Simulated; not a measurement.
# H4Se2Au2InSm, a composed functional: a self-consistent calculation at fixed positions

Program: an electronic-structure code (development build), plane waves with its own PAW datasets. The cell is a stack of two films. It was generated, and needn't be a real material.

## Input

Lengths are in Å, energies in eV and positions fractional. Keys for the starting density, mixing and convergence are left out.

```yaml
crystal:
  lattice:
    - [4.469586, -0.036885, -0.0041]
    - [-2.266737, 3.897519, -0.005525]
    - [-0.009851, -0.021014, 10.873948]
  atoms:
    - { symbol: H, position: [0.82821, 0.581093, 0.194999] }
    - { symbol: H, position: [0.143267, 0.186318, 0.470489] }
    - { symbol: H, position: [0.180377, 0.239451, 0.090806] }
    - { symbol: H, position: [0.519638, 0.939303, 0.34681] }
    - { symbol: Se, position: [0.488709, 0.855246, 0.141963] }
    - { symbol: Se, position: [0.760081, 0.50391, 0.382584] }
    - { symbol: Au, position: [0.027181, 0.500244, 0.70352] }
    - { symbol: Au, position: [0.370947, 0.181622, 0.91689] }
    - { symbol: In, position: [0.349215, 0.13504, 0.582397] }
    - { symbol: Sm, position: [0.690668, 0.851746, 0.823548] }
kpoints:
  mp_grid: { grid: [5, 5, 2], shift: [0.5, 0.0, 0.0] }
magnetization:
  spin_polarized: false
scf:
  occupations: { method: fermi_dirac }
  lower_state_search: "off"
hamiltonian:
  pseudopotentials: { kind: paw }
  xc: { exchange: { pbe: 0.76, slater: 0.24 }, correlation: pbe }
basis:
  ecutwfc: 420
```

## Result

- Free energy: -50780.8790 eV per cell, -5078.0879 eV per atom (its zero depends on the PAW datasets)
- Energy extrapolated to zero smearing: -50780.4412 eV per cell
- Valence electrons: 103
- k-points at the start of the run: 26
- Spin: not polarised

Electrons near each atom are the smooth valence density's integral over a sphere (radii in Å: H 0.66, Se 1.40, Au 1.40, In 1.40, Sm 1.40). The spheres may overlap, only waves up to 11 Å⁻¹ are summed, and the values aren't ionic charges.

| Atom | Electrons |
|---|---|
| H 1 | 0.43 |
| H 2 | 0.65 |
| H 3 | 0.44 |
| H 4 | 0.43 |
| Se 5 | 14.62 |
| Se 6 | 14.70 |
| Au 7 | 17.91 |
| Au 8 | 17.89 |
| In 9 | 11.58 |
| Sm 10 | 13.84 |

Long-wave Fourier components of the smooth valence density, as its integral over the cell times exp(-iG·r), in electrons:

| h k l | d, Å | Re | Im |
|---|---|---|---|
| 0 0 1 | 10.874 | 4.44 | 21.3 |
| 0 0 2 | 5.437 | -9.12 | 6.18 |
| 1 -1 0 | 3.900 | -8.98 | -13.6 |
| 0 1 0 | 3.879 | -0.28 | -1.82 |
| 1 0 0 | 3.845 | -16.1 | 0.82 |
| 1 -1 1 | 3.672 | 3.66 | 16.0 |
| 1 -1 -1 | 3.671 | 5.07 | 11.8 |
| 0 1 -1 | 3.658 | 9.57 | 4.03 |
| 0 1 1 | 3.649 | 29.0 | 5.03 |
| 1 0 -1 | 3.629 | -26.7 | -17.8 |
| 0 0 3 | 3.625 | -4.06 | -4.51 |
| 1 0 1 | 3.621 | -7.23 | 4.36 |
| 1 -1 2 | 3.170 | 29.9 | 0.96 |
| 1 -1 -2 | 3.169 | -3.97 | -37.1 |

This state isn't known to be the ground state.
